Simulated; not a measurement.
# CsCdCl3, a composed functional: a self-consistent calculation at fixed positions

Program: an electronic-structure code (development build), plane waves with its own PAW datasets. The cell is strained, with displaced atoms. It was generated, and needn't be a real material.

## Input

Lengths are in Å, energies in eV and positions fractional. Keys for the starting density, mixing and convergence are left out.

```yaml
crystal:
  lattice:
    - [5.15466, 0.000147, 0.009363]
    - [0.000147, 5.131635, -0.007944]
    - [0.009363, -0.007944, 5.161109]
  atoms:
    - { symbol: Cs, position: [0.013857, 0.97085, 0.979801] }
    - { symbol: Cd, position: [0.446774, 0.513526, 0.562202] }
    - { symbol: Cl, position: [0.013518, 0.514718, 0.520536] }
    - { symbol: Cl, position: [0.488425, 0.001803, 0.46779] }
    - { symbol: Cl, position: [0.493849, 0.503269, 0.003372] }
kpoints:
  mp_grid: { grid: [4, 4, 4], shift: [0.5, 0.5, 0.0] }
magnetization:
  spin_polarized: false
scf:
  occupations: { method: fermi_dirac }
  lower_state_search: "off"
hamiltonian:
  pseudopotentials: { kind: paw }
  xc: { exchange: { pbe: 0.11, b88: 0.89 }, correlation: pbesol }
basis:
  ecutwfc: 420
```

## Result

- Free energy: -17246.2389 eV per cell, -3449.2478 eV per atom (its zero depends on the PAW datasets)
- Energy extrapolated to zero smearing: -17246.2389 eV per cell
- Valence electrons: 50
- k-points at the start of the run: 32
- Spin: not polarised

Electrons near each atom are the smooth valence density's integral over a sphere (radii in Å: Cs 1.40, Cd 1.40, Cl 1.28). The spheres may overlap, only waves up to 11 Å⁻¹ are summed, and the values aren't ionic charges.

| Atom | Electrons |
|---|---|
| Cs 1 | 6.70 |
| Cd 2 | 18.89 |
| Cl 3 | 6.34 |
| Cl 4 | 6.24 |
| Cl 5 | 6.31 |

Long-wave Fourier components of the smooth valence density, as its integral over the cell times exp(-iG·r), in electrons:

| h k l | d, Å | Re | Im |
|---|---|---|---|
| 0 0 1 | 5.161 | -15.3 | 6.74 |
| 1 0 0 | 5.155 | -15.8 | -7.23 |
| 0 1 0 | 5.132 | -16.7 | 3.10 |
| 1 0 1 | 3.654 | 14.6 | 1.41 |
| 0 1 -1 | 3.645 | 14.0 | 5.88 |
| 1 0 -1 | 3.640 | 10.7 | 8.06 |
| 1 1 0 | 3.637 | 14.2 | 4.71 |
| 1 -1 0 | 3.637 | 13.2 | 4.87 |
| 0 1 1 | 3.633 | 12.7 | -7.25 |
| 1 -1 1 | 2.979 | -0.07 | -0.11 |
| 1 1 1 | 2.973 | -0.14 | 2.38 |
| 1 1 -1 | 2.972 | 2.71 | -8.64 |
| 1 -1 -1 | 2.966 | 3.92 | -10.5 |
| 0 0 2 | 2.580 | 18.5 | -7.73 |

This state isn't known to be the ground state.
